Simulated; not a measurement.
# Be18O18, PBE +U: a self-consistent calculation at fixed positions

Program: an electronic-structure code (development build), plane waves with its own PAW datasets. The cell is a crystal's, with a point defect. It was generated, and needn't be a real material.

## Input

Lengths are in Å, energies in eV and positions fractional. Keys for the starting density, mixing and convergence are left out.

```yaml
crystal:
  lattice:
    - [8.02784862, 0.0, 0.0]
    - [-4.01392431, 6.95232084, 0.0]
    - [0.0, 0.0, 4.32165851]
  atoms:
    - { symbol: Be, position: [0.111111111, 0.888888889, 0.0] }
    - { symbol: Be, position: [0.111111111, 0.222222222, 0.0] }
    - { symbol: Be, position: [0.129099166, 0.564549583, 0.009794496] }
    - { symbol: Be, position: [0.444444444, 0.888888889, 0.0] }
    - { symbol: Be, position: [0.444444444, 0.222222222, 0.0] }
    - { symbol: Be, position: [0.444444444, 0.555555556, 0.0] }
    - { symbol: Be, position: [0.777777778, 0.888888889, 0.0] }
    - { symbol: Be, position: [0.768783751, 0.204234168, 0.009794496] }
    - { symbol: Be, position: [0.768783751, 0.564549583, 0.009794496] }
    - { symbol: Be, position: [0.222222222, 0.777777778, 0.5] }
    - { symbol: Be, position: [0.222222222, 0.111111111, 0.5] }
    - { symbol: Be, position: [0.222222222, 0.444444444, 0.5] }
    - { symbol: Be, position: [0.555555556, 0.777777778, 0.5] }
    - { symbol: Be, position: [0.555555556, 0.111111111, 0.5] }
    - { symbol: Be, position: [0.555555556, 0.444444444, 0.5] }
    - { symbol: Be, position: [0.888888889, 0.777777778, 0.5] }
    - { symbol: Be, position: [0.888888889, 0.111111111, 0.5] }
    - { symbol: Be, position: [0.888888889, 0.444444444, 0.469449699] }
    - { symbol: O, position: [0.111111111, 0.888888889, 0.379] }
    - { symbol: O, position: [0.111111111, 0.222222222, 0.379] }
    - { symbol: O, position: [0.111111111, 0.555555556, 0.379] }
    - { symbol: O, position: [0.444444444, 0.888888889, 0.379] }
    - { symbol: O, position: [0.444444444, 0.222222222, 0.379] }
    - { symbol: O, position: [0.444444444, 0.555555556, 0.379] }
    - { symbol: O, position: [0.777777778, 0.888888889, 0.379] }
    - { symbol: O, position: [0.777777778, 0.222222222, 0.379] }
    - { symbol: O, position: [0.777777778, 0.555555556, 0.379] }
    - { symbol: O, position: [0.222222222, 0.777777778, 0.879] }
    - { symbol: O, position: [0.222222222, 0.111111111, 0.879] }
    - { symbol: O, position: [0.222222222, 0.444444444, 0.879] }
    - { symbol: O, position: [0.555555556, 0.777777778, 0.879] }
    - { symbol: O, position: [0.555555556, 0.111111111, 0.879] }
    - { symbol: O, position: [0.555555556, 0.444444444, 0.879] }
    - { symbol: O, position: [0.888888889, 0.777777778, 0.879] }
    - { symbol: O, position: [0.888888889, 0.111111111, 0.879] }
    - { symbol: O, position: [0.888888889, 0.444444444, 0.879], spin: 1.0 }
kpoints:
  mp_grid: { grid: [3, 3, 4], shift: [0.0, 0.0, 0.0] }
magnetization:
  spin_polarized: true
scf:
  occupations: { method: fermi_dirac, width: 0.0144 }
hamiltonian:
  pseudopotentials: { kind: paw }
  xc: pbe
  hubbard:
    projectors: all-electron-ortho-atomic
    sites: [{ species: O, l: p, u_eff: 5.38 }]
basis:
  ecutwfc: 420
total_charge: 1
```

## Result

- Free energy: -11923.0661 eV per cell, -331.1963 eV per atom (its zero depends on the PAW datasets)
- Energy extrapolated to zero smearing: -11923.0661 eV per cell
- Valence electrons: 143
- k-points at the start of the run: 19 (the crystal's symmetry wasn't imposed)
- Spin: collinear
- Total spin moment of the cell: about 1.0 μB

Electrons near each atom are the smooth valence density's integral over a sphere (radii in Å: Be 1.31, O 0.95). The spheres may overlap, only waves up to 11 Å⁻¹ are summed, and the values aren't ionic charges. The spin moments are the program's own, from other spheres that don't overlap.

| Atom | Electrons | Spin moment, μB |
|---|---|---|
| Be 1 | 4.60 | 0.00 |
| Be 2 | 4.60 | 0.00 |
| Be 3 | 4.63 | 0.00 |
| Be 4 | 4.60 | 0.00 |
| Be 5 | 4.60 | 0.00 |
| Be 6 | 4.61 | 0.00 |
| Be 7 | 4.60 | 0.00 |
| Be 8 | 4.58 | 0.01 |
| Be 9 | 4.63 | 0.00 |
| Be 10 | 4.60 | 0.00 |
| Be 11 | 4.60 | 0.00 |
| Be 12 | 4.60 | 0.00 |
| Be 13 | 4.61 | 0.00 |
| Be 14 | 4.60 | 0.00 |
| Be 15 | 4.60 | 0.00 |
| Be 16 | 4.60 | 0.00 |
| Be 17 | 4.60 | 0.00 |
| Be 18 | 4.62 | 0.00 |
| O 19 | 6.01 | 0.00 |
| O 20 | 6.01 | 0.00 |
| O 21 | 6.02 | 0.01 |
| O 22 | 6.00 | 0.00 |
| O 23 | 6.01 | 0.00 |
| O 24 | 6.01 | 0.00 |
| O 25 | 6.00 | 0.00 |
| O 26 | 6.02 | 0.02 |
| O 27 | 6.02 | 0.01 |
| O 28 | 6.01 | 0.03 |
| O 29 | 6.00 | 0.00 |
| O 30 | 6.02 | 0.00 |
| O 31 | 6.01 | 0.00 |
| O 32 | 6.01 | 0.03 |
| O 33 | 6.02 | 0.00 |
| O 34 | 6.01 | 0.03 |
| O 35 | 6.01 | 0.03 |
| O 36 | 5.62 | 0.62 |

Long-wave Fourier components of the smooth valence density, as its integral over the cell times exp(-iG·r), in electrons:

| h k l | d, Å | Re | Im |
|---|---|---|---|
| 1 0 0 | 6.952 | -0.46 | -0.29 |
| 1 -1 0 | 6.952 | 0.48 | 0.26 |
| 0 1 0 | 6.952 | 0.41 | 0.25 |
| 0 0 1 | 4.322 | -0.26 | -0.60 |
| 2 -1 0 | 4.014 | 0.26 | 0.44 |
| 1 1 0 | 4.014 | 0.21 | 0.38 |
| 1 -2 0 | 4.014 | -0.44 | 0.01 |
| 1 0 1 | 3.670 | -0.04 | -0.47 |
| 1 0 -1 | 3.670 | -0.58 | 0.14 |
| 1 -1 1 | 3.670 | 0.17 | 0.57 |
| 1 -1 -1 | 3.670 | 0.43 | -0.21 |
| 0 1 1 | 3.670 | 0.12 | 0.47 |
| 0 1 -1 | 3.670 | 0.39 | -0.20 |
| 2 0 0 | 3.476 | -0.18 | -0.51 |

This state isn't known to be the ground state.
